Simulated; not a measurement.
# F6SnCu, a composed functional: a self-consistent calculation at fixed positions

Program: an electronic-structure code (development build), plane waves with its own PAW datasets. The cell is strained, with displaced atoms. It was generated, and needn't be a real material.

## Input

Lengths are in Å, energies in eV and positions fractional. Keys for the starting density, mixing and convergence are left out.

```yaml
crystal:
  lattice:
    - [3.025617, 1.502391, 4.31426]
    - [-2.245613, 4.549536, -0.017731]
    - [-2.45922, 1.48894, 4.282638]
  atoms:
    - { symbol: F, position: [0.742637, 0.273209, 0.103842] }
    - { symbol: F, position: [0.238431, 0.728515, 0.892291] }
    - { symbol: F, position: [0.720782, 0.600527, 0.554359] }
    - { symbol: F, position: [0.280662, 0.397621, 0.463824] }
    - { symbol: Sn, position: [0.510353, 0.492931, 0.980844] }
    - { symbol: Cu, position: [0.983221, 0.98777, 0.990341] }
    - { symbol: F, position: [0.249607, 0.144814, 0.102391] }
    - { symbol: F, position: [0.746139, 0.845166, 0.874859] }
kpoints:
  mp_grid: { grid: [2, 3, 3], shift: [0, 0, 0] }
magnetization:
  spin_polarized: false
scf:
  occupations: { method: fermi_dirac }
hamiltonian:
  pseudopotentials: { kind: paw }
  xc: { preset: r2scan0, exx: 0.108 }
basis:
  ecutwfc: 500
```

## Result

The hybrid ran on the mesh above. Its free energy and density were then corrected to a 4×4×5 mesh, by adding the change that an r2SCAN run showed between the two meshes.

- Free energy: -17525.6395 eV per cell, -2190.7049 eV per atom (its zero depends on the PAW datasets)
- Valence electrons: 75
- k-points at the start of the run: 10
- Spin: not polarised

Electrons near each atom are the smooth valence density's integral over a sphere (radii in Å: F 0.96, Sn 1.40, Cu 1.40). The spheres may overlap, only waves up to 11 Å⁻¹ are summed, and the values aren't ionic charges.

| Atom | Electrons |
|---|---|
| F 1 | 6.84 |
| F 2 | 6.77 |
| F 3 | 6.92 |
| F 4 | 6.77 |
| Sn 5 | 13.85 |
| Cu 6 | 18.36 |
| F 7 | 6.80 |
| F 8 | 6.82 |

Long-wave Fourier components of the smooth valence density, as its integral over the cell times exp(-iG·r), in electrons:

| h k l | d, Å | Re | Im |
|---|---|---|---|
| 1 0 0 | 4.641 | 3.63 | 2.34 |
| 0 1 0 | 4.304 | 1.56 | 0.96 |
| 1 0 1 | 4.298 | 4.28 | 2.07 |
| 0 1 1 | 4.178 | 3.67 | 0.05 |
| 0 0 1 | 3.863 | 32.0 | 3.52 |
| 1 -1 0 | 3.723 | 31.3 | -1.62 |
| 1 1 1 | 3.709 | 28.6 | 3.33 |
| 1 1 0 | 2.787 | 18.4 | 2.53 |
| 2 0 1 | 2.731 | 15.5 | 1.15 |
| 1 -1 -1 | 2.724 | 14.6 | -3.90 |
| 1 -1 1 | 2.639 | 8.94 | 1.10 |
| 1 1 2 | 2.576 | 5.28 | 5.31 |
| 0 2 1 | 2.535 | 5.55 | 3.19 |
| 1 0 -1 | 2.406 | 11.1 | 1.41 |

This state isn't known to be the ground state.
